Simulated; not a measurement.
# SnMnF6, PBE: a self-consistent calculation at fixed positions

Program: an electronic-structure code (development build), plane waves with its own PAW datasets. The cell is strained, with displaced atoms. It was generated, and needn't be a real material.

## Input

Lengths are in Å, energies in eV and positions fractional. Keys for the starting density, mixing and convergence are left out.

```yaml
crystal:
  lattice:
    - [2.676042, 4.690172, -0.047074]
    - [-2.538742, 4.610902, 0.011178]
    - [-0.096502, -3.118409, 4.568208]
  atoms:
    - { symbol: Sn, position: [0.060369, 0.017254, 0.011577] }
    - { symbol: Mn, position: [0.499038, 0.520899, 0.520052] }
    - { symbol: F, position: [0.471137, 0.769483, 0.293718] }
    - { symbol: F, position: [0.077665, 0.422976, 0.292442] }
    - { symbol: F, position: [0.858028, 0.979827, 0.245385] }
    - { symbol: F, position: [0.573298, 0.205004, 0.792581] }
    - { symbol: F, position: [0.969005, 0.525764, 0.717928] }
    - { symbol: F, position: [0.203306, 0.027487, 0.740108] }
kpoints:
  mp_grid: { grid: [4, 4, 4], shift: [0.5, 0.0, 0.0] }
magnetization:
  spin_polarized: false
scf:
  occupations: { method: fermi_dirac }
  lower_state_search: "off"
hamiltonian:
  pseudopotentials: { kind: paw }
  xc: pbe
basis:
  ecutwfc: 420
```

## Result

- Free energy: -14769.0916 eV per cell, -1846.1365 eV per atom (its zero depends on the PAW datasets)
- Energy extrapolated to zero smearing: -14768.9281 eV per cell
- Valence electrons: 71
- k-points at the start of the run: 32
- Spin: not polarised

Electrons near each atom are the smooth valence density's integral over a sphere (radii in Å: Sn 1.40, Mn 1.40, F 0.96). The spheres may overlap, only waves up to 11 Å⁻¹ are summed, and the values aren't ionic charges.

| Atom | Electrons |
|---|---|
| Sn 1 | 12.22 |
| Mn 2 | 13.71 |
| F 3 | 6.65 |
| F 4 | 6.70 |
| F 5 | 6.62 |
| F 6 | 6.62 |
| F 7 | 6.60 |
| F 8 | 6.64 |

Long-wave Fourier components of the smooth valence density, as its integral over the cell times exp(-iG·r), in electrons:

| h k l | d, Å | Re | Im |
|---|---|---|---|
| 0 0 1 | 4.555 | -5.03 | 0.88 |
| 1 1 -1 | 4.411 | 0.53 | 1.86 |
| 1 0 0 | 4.334 | 2.99 | -4.88 |
| 0 1 0 | 4.285 | 1.22 | -1.45 |
| 1 0 -1 | 3.861 | 15.1 | 1.63 |
| 1 1 0 | 3.831 | 12.9 | -6.87 |
| 0 1 -1 | 3.726 | 13.8 | -3.04 |
| 1 1 -2 | 2.763 | 21.9 | -0.19 |
| 0 1 1 | 2.739 | 27.1 | -5.85 |
| 1 0 1 | 2.714 | 16.6 | -3.43 |
| 2 1 -1 | 2.700 | -2.46 | -2.45 |
| 1 2 -1 | 2.630 | 1.79 | -2.95 |
| 1 -1 0 | 2.606 | 9.71 | 1.89 |
| 1 0 -2 | 2.375 | -7.32 | 1.58 |

This state isn't known to be the ground state.
